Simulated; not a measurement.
# Ca4Ga4Pt4, PBE: a self-consistent calculation at fixed positions

Program: an electronic-structure code (development build), plane waves with its own PAW datasets. The cell is strained, with displaced atoms. It was generated, and needn't be a real material.

## Input

Lengths are in Å, energies in eV and positions fractional. Keys for the starting density, mixing and convergence are left out.

```yaml
crystal:
  lattice:
    - [6.951995, 0.071723, 0.036965]
    - [0.044218, 4.351072, -0.041763]
    - [0.03908, -0.071617, 7.343532]
  atoms:
    - { symbol: Ca, position: [0.021692, 0.244496, 0.705071] }
    - { symbol: Ca, position: [0.501047, 0.76397, 0.192894] }
    - { symbol: Ca, position: [0.511868, 0.242301, 0.807719] }
    - { symbol: Ca, position: [0.986734, 0.723622, 0.3129] }
    - { symbol: Ga, position: [0.173947, 0.244105, 0.066808] }
    - { symbol: Ga, position: [0.341615, 0.751941, 0.582297] }
    - { symbol: Ga, position: [0.671491, 0.287991, 0.424676] }
    - { symbol: Ga, position: [0.828642, 0.77132, 0.928834] }
    - { symbol: Pt, position: [0.308526, 0.276819, 0.412524] }
    - { symbol: Pt, position: [0.210602, 0.756053, 0.889234] }
    - { symbol: Pt, position: [0.795824, 0.251184, 0.090281] }
    - { symbol: Pt, position: [0.707668, 0.780213, 0.600086] }
kpoints:
  mp_grid: { grid: [3, 4, 3], shift: [0.5, 0.0, 0.5] }
magnetization:
  spin_polarized: false
scf:
  occupations: { method: fermi_dirac }
  lower_state_search: "off"
hamiltonian:
  pseudopotentials: { kind: paw }
  xc: pbe
basis:
  ecutwfc: 420
```

## Result

- Free energy: -72501.3125 eV per cell, -6041.7760 eV per atom (its zero depends on the PAW datasets)
- Energy extrapolated to zero smearing: -72501.1979 eV per cell
- Valence electrons: 164
- k-points at the start of the run: 19
- Spin: not polarised

Electrons near each atom are the smooth valence density's integral over a sphere (radii in Å: Ca 1.40, Ga 1.40, Pt 1.40). The spheres may overlap, only waves up to 11 Å⁻¹ are summed, and the values aren't ionic charges.

| Atom | Electrons |
|---|---|
| Ca 1 | 8.65 |
| Ca 2 | 8.60 |
| Ca 3 | 8.66 |
| Ca 4 | 8.60 |
| Ga 5 | 12.26 |
| Ga 6 | 12.48 |
| Ga 7 | 12.36 |
| Ga 8 | 12.40 |
| Pt 9 | 17.16 |
| Pt 10 | 17.20 |
| Pt 11 | 17.19 |
| Pt 12 | 17.20 |

Long-wave Fourier components of the smooth valence density, as the integral over the cell of the density times exp(-iG·r), in electrons:

| h k l | d, Å | Re | Im |
|---|---|---|---|
| 0 0 1 | 7.342 | 0.22 | 3.90 |
| 1 0 0 | 6.951 | -2.62 | 1.01 |
| 1 0 1 | 5.075 | 26.3 | 1.13 |
| 1 0 -1 | 5.020 | 19.8 | 0.22 |
| 0 1 0 | 4.350 | 0.20 | 0.00 |
| 0 1 -1 | 3.775 | 27.0 | -6.91 |
| 1 1 0 | 3.722 | -0.55 | 2.32 |
| 0 1 1 | 3.711 | -18.0 | 4.19 |
| 0 0 2 | 3.671 | 21.2 | 1.30 |
| 1 -1 0 | 3.654 | 1.24 | 2.40 |
| 2 0 0 | 3.475 | -36.6 | 2.16 |
| 1 1 -1 | 3.334 | 8.15 | -3.77 |
| 1 1 1 | 3.305 | 7.10 | -1.84 |
| 1 -1 1 | 3.300 | -10.7 | 0.38 |

This state isn't known to be the ground state.
